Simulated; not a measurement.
# Rh2IGe2, PBE: a self-consistent calculation at fixed positions

Program: an electronic-structure code (development build), plane waves with its own PAW datasets. The cell is disordered. It was generated, and needn't be a real material.

## Input

Lengths are in Å, energies in eV and positions fractional. Keys for the starting density, mixing and convergence are left out.

```yaml
crystal:
  lattice:
    - [4.733919, 0.179851, -0.111652]
    - [-0.220386, 5.036995, -0.358715]
    - [0.477932, -0.18254, 4.353021]
  atoms:
    - { symbol: Rh, position: [0.830328, 0.667613, 0.056117] }
    - { symbol: Rh, position: [0.514084, 0.402675, 0.516831] }
    - { symbol: I, position: [0.184901, 0.211832, 0.014328] }
    - { symbol: Ge, position: [0.83355, 0.986193, 0.604444] }
    - { symbol: Ge, position: [0.347708, 0.881103, 0.39683] }
kpoints:
  mp_grid: { grid: [4, 4, 4], shift: [0.5, 0.0, 0.5] }
magnetization:
  spin_polarized: false
scf:
  occupations: { method: cold, width: 0.0269 }
  lower_state_search: "off"
hamiltonian:
  pseudopotentials: { kind: paw }
  xc: pbe
basis:
  ecutwfc: 420
```

## Result

- Free energy: -28905.8756 eV per cell, -5781.1751 eV per atom (its zero depends on the PAW datasets)
- Energy extrapolated to zero smearing: -28905.8758 eV per cell
- Valence electrons: 79
- k-points at the start of the run: 32
- Spin: not polarised

Electrons near each atom are the smooth valence density's integral over a sphere (radii in Å: Rh 1.40, I 1.40, Ge 1.40). The spheres may overlap, only waves up to 11 Å⁻¹ are summed, and the values aren't ionic charges.

| Atom | Electrons |
|---|---|
| Rh 1 | 16.01 |
| Rh 2 | 16.08 |
| I 3 | 15.12 |
| Ge 4 | 12.96 |
| Ge 5 | 12.96 |

Long-wave Fourier components of the smooth valence density, as its integral over the cell times exp(-iG·r), in electrons:

| h k l | d, Å | Re | Im |
|---|---|---|---|
| 0 1 0 | 5.020 | 5.13 | 0.07 |
| 1 0 0 | 4.722 | -2.74 | 1.84 |
| 0 0 1 | 4.338 | -6.11 | -4.30 |
| 0 1 -1 | 3.490 | -14.5 | -3.08 |
| 1 1 0 | 3.449 | -4.72 | -1.82 |
| 1 -1 0 | 3.429 | 22.0 | -9.54 |
| 1 0 1 | 3.337 | 13.8 | 1.34 |
| 0 1 1 | 3.107 | -0.57 | 1.66 |
| 1 0 -1 | 3.068 | 27.9 | -4.65 |
| 1 -1 1 | 2.896 | 1.76 | 2.42 |
| 1 1 -1 | 2.725 | -17.5 | -16.5 |
| 1 1 1 | 2.675 | -39.8 | -3.26 |
| 1 -1 -1 | 2.523 | 16.1 | -10.6 |
| 0 2 0 | 2.510 | 0.03 | 6.88 |

This state isn't known to be the ground state.
